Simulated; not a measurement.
# Cs2Mn2O6, LDA: a self-consistent calculation at fixed positions

Program: an electronic-structure code (development build), plane waves with its own PAW datasets. The cell is a known structure type with other elements put in, at an estimated volume. It was generated, and needn't be a real material.

## Input

Lengths are in Å, energies in eV and positions fractional. Keys for the starting density, mixing and convergence are left out.

```yaml
crystal:
  lattice:
    - [-4.0500815, 0.0, 0.0]
    - [0.0, -5.90772198, 5.94997324]
    - [0.0, 2.95386099, 2.97498662]
  atoms:
    - { symbol: Cs, position: [0.0, 0.0, 0.0] }
    - { symbol: Cs, position: [0.0, 0.5, 0.0] }
    - { symbol: Mn, position: [0.5, 0.2603, 0.5206] }
    - { symbol: Mn, position: [0.5, 0.7603, 0.5206] }
    - { symbol: O, position: [0.0, 0.2322, 0.4644] }
    - { symbol: O, position: [0.0, 0.7322, 0.4644] }
    - { symbol: O, position: [0.5, 0.4816, 0.4906] }
    - { symbol: O, position: [0.5, 0.9816, 0.4906] }
    - { symbol: O, position: [0.5, 0.2453, 0.9632] }
    - { symbol: O, position: [0.5, 0.7453, 0.9632] }
kpoints:
  mp_grid: { grid: [5, 2, 4], shift: [0.0, 0.5, 0.5] }
magnetization:
  spin_polarized: false
scf:
  occupations: { method: cold, width: 0.0177 }
hamiltonian:
  pseudopotentials: { kind: paw }
  xc: lda
total_charge: 2
basis:
  ecutwfc: 420
```

## Result

- Free energy: -22032.8693 eV per cell, -2203.2869 eV per atom (its zero depends on the PAW datasets)
- Energy extrapolated to zero smearing: -22032.8691 eV per cell
- Valence electrons: 82
- k-points at the start of the run: 12
- Spin: not polarised

Electrons near each atom are the smooth valence density's integral over a sphere (radii in Å: Cs 1.40, Mn 1.40, O 0.95). The spheres may overlap, only waves up to 11 Å⁻¹ are summed, and the values aren't ionic charges.

| Atom | Electrons |
|---|---|
| Cs 1 | 6.61 |
| Cs 2 | 6.61 |
| Mn 3 | 14.69 |
| Mn 4 | 14.69 |
| O 5 | 5.34 |
| O 6 | 5.34 |
| O 7 | 5.35 |
| O 8 | 5.35 |
| O 9 | 5.35 |
| O 10 | 5.35 |

Long-wave Fourier components of the smooth valence density, as its integral over the cell times exp(-iG·r), in electrons:

| h k l | d, Å | Re | Im |
|---|---|---|---|
| 0 0 1 | 4.192 | -23.7 | 2.65 |
| 0 2 0 | 4.192 | -23.7 | 2.65 |
| 1 0 0 | 4.050 | -23.7 | 0.00 |
| 0 2 1 | 2.975 | 16.6 | -6.59 |
| 0 2 -1 | 2.954 | 17.5 | 0.00 |
| 1 0 1 | 2.913 | 17.1 | -6.02 |
| 1 0 -1 | 2.913 | 17.1 | 6.02 |
| 1 2 0 | 2.913 | 17.1 | -6.02 |
| 1 -2 0 | 2.913 | 17.1 | 6.02 |
| 1 2 1 | 2.398 | 6.60 | 11.9 |
| 1 -2 -1 | 2.398 | 6.60 | -11.9 |
| 1 2 -1 | 2.387 | 7.01 | 0.00 |
| 1 -2 1 | 2.387 | 7.01 | 0.00 |
| 0 0 2 | 2.096 | 33.7 | 2.18 |

This state isn't known to be the ground state.
